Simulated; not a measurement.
# Ga2O8Cd2Li4, a composed functional: a self-consistent calculation at fixed positions

Program: an electronic-structure code (development build), plane waves with its own PAW datasets. The cell is a known structure type with other elements put in, at an estimated volume. It was generated, and needn't be a real material.

## Input

Lengths are in Å, energies in eV and positions fractional. Keys for the starting density, mixing and convergence are left out.

```yaml
crystal:
  lattice:
    - [6.555215, 0.0, 0.0]
    - [0.0, 5.400154, 0.0]
    - [0.0, 0.0, 5.064496]
  atoms:
    - { symbol: Ga, position: [0.5, 0.187, 0.001] }
    - { symbol: Ga, position: [0.0, 0.813, 0.501] }
    - { symbol: O, position: [0.5, 0.194, 0.38] }
    - { symbol: O, position: [0.0, 0.806, 0.88] }
    - { symbol: O, position: [0.286, 0.34, 0.893] }
    - { symbol: O, position: [0.214, 0.66, 0.393] }
    - { symbol: O, position: [0.714, 0.34, 0.893] }
    - { symbol: O, position: [0.786, 0.66, 0.393] }
    - { symbol: Cd, position: [0.0, 0.179, 0.0] }
    - { symbol: Cd, position: [0.5, 0.821, 0.5] }
    - { symbol: Li, position: [0.259, 0.333, 0.51] }
    - { symbol: Li, position: [0.241, 0.667, 0.01] }
    - { symbol: Li, position: [0.741, 0.333, 0.51] }
    - { symbol: Li, position: [0.759, 0.667, 0.01] }
    - { symbol: O, position: [0.0, 0.16, 0.441] }
    - { symbol: O, position: [0.5, 0.84, 0.941] }
kpoints:
  mp_grid: { grid: [3, 4, 4], shift: [0.0, 0.5, 0.5] }
magnetization:
  spin_polarized: false
scf:
  occupations: { method: fermi_dirac, width: 0.0389 }
  lower_state_search: "off"
hamiltonian:
  pseudopotentials: { kind: paw }
  xc:
    exchange: { pbe: { weight: 1.0, kappa: 1.088, mu: 0.1542 } }
    correlation: lyp
basis:
  ecutwfc: 420
```

## Result

- Free energy: -29233.7987 eV per cell, -1827.1124 eV per atom (its zero depends on the PAW datasets)
- Energy extrapolated to zero smearing: -29233.7490 eV per cell
- Valence electrons: 126
- k-points at the start of the run: 8
- Spin: not polarised

Electrons near each atom are the smooth valence density's integral over a sphere (radii in Å: Ga 1.40, O 0.95, Cd 1.40, Li 1.40). The spheres may overlap, only waves up to 11 Å⁻¹ are summed, and the values aren't ionic charges.

| Atom | Electrons |
|---|---|
| Ga 1 | 13.85 |
| Ga 2 | 13.85 |
| O 3 | 5.67 |
| O 4 | 5.67 |
| O 5 | 5.75 |
| O 6 | 5.75 |
| O 7 | 5.75 |
| O 8 | 5.75 |
| Cd 9 | 18.93 |
| Cd 10 | 18.93 |
| Li 11 | 4.02 |
| Li 12 | 4.02 |
| Li 13 | 4.02 |
| Li 14 | 4.02 |
| O 15 | 5.61 |
| O 16 | 5.61 |

Long-wave Fourier components of the smooth valence density, as its integral over the cell times exp(-iG·r), in electrons:

| h k l | d, Å | Re | Im |
|---|---|---|---|
| 0 1 0 | 5.400 | 16.5 | 0.00 |
| 1 1 0 | 4.168 | 0.00 | -4.12 |
| 1 -1 0 | 4.168 | 0.00 | 4.12 |
| 1 0 1 | 4.008 | 5.62 | 0.56 |
| 1 0 -1 | 4.008 | 5.62 | -0.56 |
| 0 1 1 | 3.694 | 1.38 | -36.6 |
| 0 1 -1 | 3.694 | -1.38 | -36.6 |
| 2 0 0 | 3.278 | 40.9 | 0.00 |
| 1 1 1 | 3.218 | 4.17 | 1.90 |
| 1 1 -1 | 3.218 | 4.17 | -1.90 |
| 1 -1 1 | 3.218 | 4.17 | 1.90 |
| 1 -1 -1 | 3.218 | 4.17 | -1.90 |
| 2 1 0 | 2.802 | 37.4 | 0.00 |
| 2 -1 0 | 2.802 | 37.4 | 0.00 |

This state isn't known to be the ground state.
